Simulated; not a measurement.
# Sn4Cd4La2, r2SCAN: a self-consistent calculation at fixed positions

Program: an electronic-structure code (development build), plane waves with its own PAW datasets. The cell is a known structure type with other elements put in, then strained and with its atoms displaced. It was generated, and needn't be a real material.

## Input

Lengths are in Å, energies in eV and positions fractional. Keys for the starting density, mixing and convergence are left out.

```yaml
crystal:
  lattice:
    - [4.600593, -0.14116, -0.069692]
    - [-0.14116, 4.656005, 0.077544]
    - [-0.164067, 0.182551, 10.796669]
  atoms:
    - { symbol: Sn, position: [0.00863, 0.483359, 0.879385] }
    - { symbol: Sn, position: [0.450372, 0.038188, 0.096093] }
    - { symbol: Cd, position: [0.968344, 0.467116, 0.633185] }
    - { symbol: Cd, position: [0.586514, 0.086956, 0.372921] }
    - { symbol: La, position: [0.99918, 0.548752, 0.237982] }
    - { symbol: La, position: [0.592163, 0.97161, 0.775327] }
    - { symbol: Sn, position: [0.027717, 0.045818, 0.481826] }
    - { symbol: Sn, position: [0.515704, 0.549488, 0.505581] }
    - { symbol: Cd, position: [0.015981, 0.03589, 0.998775] }
    - { symbol: Cd, position: [0.502029, 0.52935, 0.991658] }
kpoints:
  mp_grid: { grid: [4, 4, 2], shift: [0.5, 0.5, 0.5] }
magnetization:
  spin_polarized: false
scf:
  occupations: { method: fermi_dirac }
  lower_state_search: "off"
hamiltonian:
  pseudopotentials: { kind: paw }
  xc: r2scan
basis:
  ecutwfc: 500
```

## Result

- Free energy: -69753.5022 eV per cell, -6975.3502 eV per atom (its zero depends on the PAW datasets)
- Energy extrapolated to zero smearing: -69753.4346 eV per cell
- Valence electrons: 158
- k-points at the start of the run: 16
- Spin: not polarised

Electrons near each atom are the smooth valence density's integral over a sphere (radii in Å: Sn 1.40, Cd 1.40, La 1.40). The spheres may overlap, only waves up to 11 Å⁻¹ are summed, and the values aren't ionic charges.

| Atom | Electrons |
|---|---|
| Sn 1 | 12.74 |
| Sn 2 | 12.80 |
| Cd 3 | 19.11 |
| Cd 4 | 19.17 |
| La 5 | 8.18 |
| La 6 | 8.26 |
| Sn 7 | 12.59 |
| Sn 8 | 12.48 |
| Cd 9 | 19.43 |
| Cd 10 | 19.24 |

Long-wave Fourier components of the smooth valence density, as its integral over the cell times exp(-iG·r), in electrons:

| h k l | d, Å | Re | Im |
|---|---|---|---|
| 0 0 1 | 10.789 | 8.62 | 2.12 |
| 0 0 2 | 5.394 | 45.1 | 6.01 |
| 0 1 0 | 4.648 | -2.15 | -12.9 |
| 1 0 0 | 4.593 | 3.48 | 9.52 |
| 0 1 1 | 4.319 | -1.83 | -20.0 |
| 1 0 -1 | 4.270 | -0.38 | -32.0 |
| 0 1 -1 | 4.219 | 6.21 | 29.3 |
| 1 0 1 | 4.183 | -3.26 | 9.77 |
| 0 0 3 | 3.596 | 22.7 | -2.30 |
| 0 1 2 | 3.578 | 7.85 | 10.0 |
| 1 0 -2 | 3.548 | 2.33 | 4.06 |
| 0 1 -2 | 3.466 | -0.40 | -15.9 |
| 1 0 2 | 3.448 | -12.3 | -16.3 |
| 1 -1 0 | 3.370 | -7.01 | 5.84 |

This state isn't known to be the ground state.
